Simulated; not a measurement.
# Ni6V2B4, PBE: a self-consistent calculation at fixed positions

Program: an electronic-structure code (development build), plane waves with its own PAW datasets. The cell is a known structure type with other elements put in, at an estimated volume. It was generated, and needn't be a real material.

## Input

Lengths are in Å, energies in eV and positions fractional. Keys for the starting density, mixing and convergence are left out.

```yaml
crystal:
  lattice:
    - [0.0, 2.898878, 0.0]
    - [4.766194, -1.449439, 0.0]
    - [1.627455, 0.0, -8.298292]
  atoms:
    - { symbol: Ni, position: [0.21879, 0.43758, 0.74873] }
    - { symbol: Ni, position: [0.78121, 0.56242, 0.25127] }
    - { symbol: Ni, position: [0.4968, 0.9936, 0.71032] }
    - { symbol: Ni, position: [0.5032, 0.0064, 0.28968] }
    - { symbol: Ni, position: [0.63894, 0.27788, 0.99695] }
    - { symbol: Ni, position: [0.36106, 0.72212, 0.00305] }
    - { symbol: V, position: [0.13845, 0.2769, 0.47466] }
    - { symbol: V, position: [0.86155, 0.7231, 0.52534] }
    - { symbol: B, position: [0.155, 0.31, 0.1849] }
    - { symbol: B, position: [0.845, 0.69, 0.8151] }
    - { symbol: B, position: [0.0145, 0.029, 0.8881] }
    - { symbol: B, position: [0.9855, 0.971, 0.1119] }
kpoints:
  mp_grid: { grid: [6, 4, 2], shift: [0.5, 0.0, 0.0] }
magnetization:
  spin_polarized: false
scf:
  occupations: { method: fermi_dirac }
  lower_state_search: "off"
hamiltonian:
  pseudopotentials: { kind: paw }
  xc: pbe
basis:
  ecutwfc: 420
```

## Result

- Free energy: -41489.8236 eV per cell, -3457.4853 eV per atom (its zero depends on the PAW datasets)
- Energy extrapolated to zero smearing: -41489.6951 eV per cell
- Valence electrons: 146
- k-points at the start of the run: 24
- Spin: not polarised

Electrons near each atom are the smooth valence density's integral over a sphere (radii in Å: Ni 1.38, V 1.40, B 1.15). The spheres may overlap, only waves up to 11 Å⁻¹ are summed, and the values aren't ionic charges.

| Atom | Electrons |
|---|---|
| Ni 1 | 18.26 |
| Ni 2 | 18.26 |
| Ni 3 | 18.22 |
| Ni 4 | 18.22 |
| Ni 5 | 18.33 |
| Ni 6 | 18.33 |
| V 7 | 12.39 |
| V 8 | 12.39 |
| B 9 | 3.21 |
| B 10 | 3.21 |
| B 11 | 3.27 |
| B 12 | 3.27 |

Long-wave Fourier components of the smooth valence density, as its integral over the cell times exp(-iG·r), in electrons:

| h k l | d, Å | Re | Im |
|---|---|---|---|
| 0 0 1 | 8.298 | 7.97 | 0.00 |
| 0 1 0 | 4.677 | -4.10 | 0.00 |
| 0 1 1 | 4.458 | -1.96 | 0.00 |
| 0 0 2 | 4.149 | -9.96 | 0.00 |
| 0 1 -1 | 3.776 | -12.1 | 0.00 |
| 0 1 2 | 3.451 | 0.26 | 0.00 |
| 0 1 -2 | 2.844 | -9.94 | 0.00 |
| 1 0 0 | 2.769 | -24.0 | 0.00 |
| 1 -1 0 | 2.769 | -24.0 | 0.00 |
| 0 0 3 | 2.766 | 27.1 | 0.00 |
| 1 0 1 | 2.673 | 4.19 | 0.00 |
| 1 -1 -1 | 2.673 | 4.19 | 0.00 |
| 0 1 3 | 2.611 | 0.89 | 0.00 |
| 1 0 -1 | 2.583 | -38.7 | 0.00 |

This state isn't known to be the ground state.
